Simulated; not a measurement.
# LuKS2, PBE: a self-consistent calculation at fixed positions

Program: an electronic-structure code (development build), plane waves with its own PAW datasets. The cell is a slab in vacuum. It was generated, and needn't be a real material.

## Input

Lengths are in Å, energies in eV and positions fractional. Keys for the starting density, mixing and convergence are left out.

```yaml
crystal:
  lattice:
    - [4.01192, 0.0, 0.0]
    - [1.97998, 7.32247, 0.0]
    - [0.0, 0.0, 19.58903737]
  atoms:
    - { symbol: Lu, position: [0.337814, 0.475448, 0.47549138] }
    - { symbol: K, position: [0.608368, 0.926818, 0.56608383] }
    - { symbol: S, position: [0.718053, 0.698125, 0.43391617] }
    - { symbol: S, position: [0.932833, 0.246026, 0.5249221] }
kpoints:
  mp_grid: { grid: [5, 3, 1], shift: [0.0, 0.5, 0.0] }
magnetization:
  spin_polarized: false
scf:
  occupations: { method: gaussian, width: 0.0622 }
  lower_state_search: "off"
hamiltonian:
  pseudopotentials: { kind: paw }
  xc: pbe
efield:
  axis: 3
  dipole_correction: true
  amplitude: -0.047
basis:
  ecutwfc: 420
```

## Result

- Free energy: -18078.5652 eV per cell, -4519.6413 eV per atom (its zero depends on the PAW datasets)
- Energy extrapolated to zero smearing: -18078.5652 eV per cell
- Valence electrons: 46
- k-points at the start of the run: 8
- Spin: not polarised

Electrons near each atom are the smooth valence density's integral over a sphere (radii in Å: Lu 1.40, K 1.40, S 1.32). The spheres may overlap, only waves up to 11 Å⁻¹ are summed, and the values aren't ionic charges.

| Atom | Electrons |
|---|---|
| Lu 1 | 22.66 |
| K 2 | 7.83 |
| S 3 | 5.24 |
| S 4 | 5.25 |

Long-wave Fourier components of the smooth valence density, as its integral over the cell times exp(-iG·r), in electrons:

| h k l | d, Å | Re | Im |
|---|---|---|---|
| 0 0 1 | 19.589 | -43.7 | -1.80 |
| 0 0 2 | 9.794 | 37.6 | 3.56 |
| 0 1 0 | 7.322 | -17.2 | -0.43 |
| 0 1 1 | 6.859 | 18.4 | 7.84 |
| 0 1 -1 | 6.859 | 16.0 | -5.77 |
| 0 0 3 | 6.530 | -29.1 | -5.31 |
| 0 1 2 | 5.865 | -19.1 | -15.1 |
| 0 1 -2 | 5.865 | -15.2 | 9.92 |
| 0 0 4 | 4.897 | 20.0 | 7.08 |
| 0 1 3 | 4.873 | 19.1 | 21.0 |
| 0 1 -3 | 4.873 | 14.8 | -11.9 |
| 0 1 4 | 4.071 | -18.1 | -24.5 |
| 0 1 -4 | 4.071 | -14.7 | 12.0 |
| 0 0 5 | 3.918 | -12.1 | -8.89 |

This state isn't known to be the ground state.
